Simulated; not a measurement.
# Lu2O6B2, a composed functional: a self-consistent calculation at fixed positions

Program: an electronic-structure code (development build), plane waves with its own PAW datasets. The cell is strained, with displaced atoms. It was generated, and needn't be a real material.

## Input

Lengths are in Å, energies in eV and positions fractional. Keys for the starting density, mixing and convergence are left out.

```yaml
crystal:
  lattice:
    - [2.498596, 4.278318, -0.070789]
    - [-2.52779, 4.295173, -0.054693]
    - [-2.535754, 1.357689, 5.136355]
  atoms:
    - { symbol: Lu, position: [0.009399, 0.98874, 0.997227] }
    - { symbol: Lu, position: [0.506208, 0.996421, 0.524106] }
    - { symbol: O, position: [0.971817, 0.777359, 0.739624] }
    - { symbol: O, position: [0.25849, 0.191776, 0.793904] }
    - { symbol: O, position: [0.533642, 0.49646, 0.738653] }
    - { symbol: O, position: [0.0342, 0.218123, 0.249402] }
    - { symbol: O, position: [0.763176, 0.756836, 0.241738] }
    - { symbol: O, position: [0.478076, 0.494763, 0.259046] }
    - { symbol: B, position: [0.235549, 0.48561, 0.773115] }
    - { symbol: B, position: [0.758639, 0.500708, 0.253294] }
kpoints:
  mp_grid: { grid: [3, 3, 2], shift: [0, 0, 0] }
magnetization:
  spin_polarized: false
scf:
  occupations: { method: fermi_dirac }
hamiltonian:
  pseudopotentials: { kind: paw }
  xc:
    exchange: pbe
    correlation: pbe
    exx: { coeff: 0.323, omega: 0.281 }
basis:
  ecutwfc: 420
```

## Result

The hybrid ran on the mesh above. Its free energy and density were then corrected to a 4×5×4 mesh, by adding the change that a PBE run showed between the two meshes.

- Free energy: -33195.0487 eV per cell, -3319.5049 eV per atom (its zero depends on the PAW datasets)
- Valence electrons: 92
- k-points at the start of the run: 10
- Spin: not polarised

Electrons near each atom are the smooth valence density's integral over a sphere (radii in Å: Lu 1.40, O 0.95, B 1.15). The spheres may overlap, only waves up to 11 Å⁻¹ are summed, and the values aren't ionic charges.

| Atom | Electrons |
|---|---|
| Lu 1 | 23.10 |
| Lu 2 | 22.97 |
| O 3 | 6.05 |
| O 4 | 6.00 |
| O 5 | 5.85 |
| O 6 | 5.93 |
| O 7 | 6.05 |
| O 8 | 5.93 |
| B 9 | 5.09 |
| B 10 | 5.63 |

Long-wave Fourier components of the smooth valence density, as the integral over the cell of the density times exp(-iG·r), in electrons:

| h k l | d, Å | Re | Im |
|---|---|---|---|
| 0 0 1 | 5.147 | 1.26 | 3.22 |
| 0 1 1 | 4.176 | 0.80 | 4.35 |
| 1 1 0 | 4.162 | -0.30 | -0.59 |
| 1 0 0 | 4.140 | 0.35 | -0.19 |
| 1 0 -1 | 3.806 | 29.3 | -0.21 |
| 0 1 0 | 3.804 | 29.0 | 1.75 |
| 1 1 1 | 3.700 | 26.4 | -2.87 |
| 1 1 -1 | 2.912 | 39.3 | 1.45 |
| 0 1 2 | 2.874 | 43.8 | -2.92 |
| 1 0 1 | 2.850 | 40.8 | -5.52 |
| 0 0 2 | 2.574 | 4.95 | -2.79 |
| 1 0 -2 | 2.538 | -2.84 | -5.72 |
| 0 1 -1 | 2.529 | 1.22 | -4.11 |
| 1 -1 -1 | 2.513 | 22.5 | -0.08 |

This state isn't known to be the ground state.
